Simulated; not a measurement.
# Bi4O10Ge2, a composed functional: a self-consistent calculation at fixed positions

Program: an electronic-structure code (development build), plane waves with its own PAW datasets. The cell is a slab in vacuum. It was generated, and needn't be a real material.

## Input

Lengths are in Å, energies in eV and positions fractional. Keys for the starting density, mixing and convergence are left out.

```yaml
crystal:
  lattice:
    - [7.851022, 0.0, 0.0]
    - [2.059508, 8.206932, 0.0]
    - [0.0, 0.0, 20.03359868]
  atoms:
    - { symbol: Bi, position: [0.698291, 0.397779, 0.55866577] }
    - { symbol: Bi, position: [0.857659, 0.677499, 0.44804163] }
    - { symbol: Bi, position: [0.348948, 0.654417, 0.453947] }
    - { symbol: Bi, position: [0.186943, 0.413333, 0.57571278] }
    - { symbol: O, position: [0.575407, 0.017388, 0.42428723] }
    - { symbol: O, position: [0.222189, 0.078569, 0.49729057] }
    - { symbol: O, position: [0.888839, 0.26298, 0.48691789] }
    - { symbol: O, position: [0.56805, 0.922245, 0.5607245] }
    - { symbol: O, position: [0.978646, 0.906514, 0.53536784] }
    - { symbol: O, position: [0.447353, 0.267504, 0.52461466] }
    - { symbol: Ge, position: [0.46913, 0.04009, 0.50325169] }
    - { symbol: Ge, position: [0.01906, 0.075083, 0.52817516] }
    - { symbol: O, position: [0.870394, 0.592643, 0.56171098] }
    - { symbol: O, position: [0.359452, 0.581012, 0.5667665] }
    - { symbol: O, position: [0.653776, 0.501153, 0.46309792] }
    - { symbol: O, position: [0.098547, 0.592226, 0.47274575] }
kpoints:
  mp_grid: { grid: [3, 3, 1], shift: [0.0, 0.0, 0.0] }
magnetization:
  spin_polarized: false
scf:
  occupations: { method: fermi_dirac }
  lower_state_search: "off"
hamiltonian:
  pseudopotentials: { kind: paw }
  xc: { exchange: rpbe, correlation: lyp }
efield:
  axis: 3
  dipole_correction: true
basis:
  ecutwfc: 420
```

## Result

- Free energy: -63874.1865 eV per cell, -3992.1367 eV per atom (its zero depends on the PAW datasets)
- Energy extrapolated to zero smearing: -63874.1239 eV per cell
- Valence electrons: 148
- k-points at the start of the run: 5
- Spin: not polarised

Electrons near each atom are the smooth valence density's integral over a sphere (radii in Å: Bi 1.40, O 0.95, Ge 1.40). The spheres may overlap, only waves up to 11 Å⁻¹ are summed, and the values aren't ionic charges.

| Atom | Electrons |
|---|---|
| Bi 1 | 12.70 |
| Bi 2 | 12.75 |
| Bi 3 | 12.54 |
| Bi 4 | 12.54 |
| O 5 | 5.54 |
| O 6 | 5.77 |
| O 7 | 5.60 |
| O 8 | 5.73 |
| O 9 | 5.80 |
| O 10 | 5.59 |
| Ge 11 | 14.79 |
| Ge 12 | 15.00 |
| O 13 | 5.48 |
| O 14 | 5.52 |
| O 15 | 5.58 |
| O 16 | 5.75 |

Long-wave Fourier components of the smooth valence density, as its integral over the cell times exp(-iG·r), in electrons:

| h k l | d, Å | Re | Im |
|---|---|---|---|
| 0 0 1 | 20.034 | -139 | 9.28 |
| 0 0 2 | 10.017 | 116 | -16.2 |
| 0 1 0 | 8.207 | -11.7 | -0.75 |
| 1 0 0 | 7.615 | -1.87 | -0.61 |
| 0 1 1 | 7.594 | 19.1 | -3.12 |
| 0 1 -1 | 7.594 | -0.65 | 5.47 |
| 1 0 1 | 7.118 | 4.41 | 3.44 |
| 1 0 -1 | 7.118 | -1.53 | -2.00 |
| 0 0 3 | 6.678 | -83.7 | 19.2 |
| 1 1 0 | 6.415 | -6.98 | 0.08 |
| 0 1 2 | 6.348 | -20.3 | 3.78 |
| 0 1 -2 | 6.348 | 15.3 | -8.68 |
| 1 1 1 | 6.109 | 5.79 | 2.04 |
| 1 1 -1 | 6.109 | 5.70 | -0.46 |

This state isn't known to be the ground state.
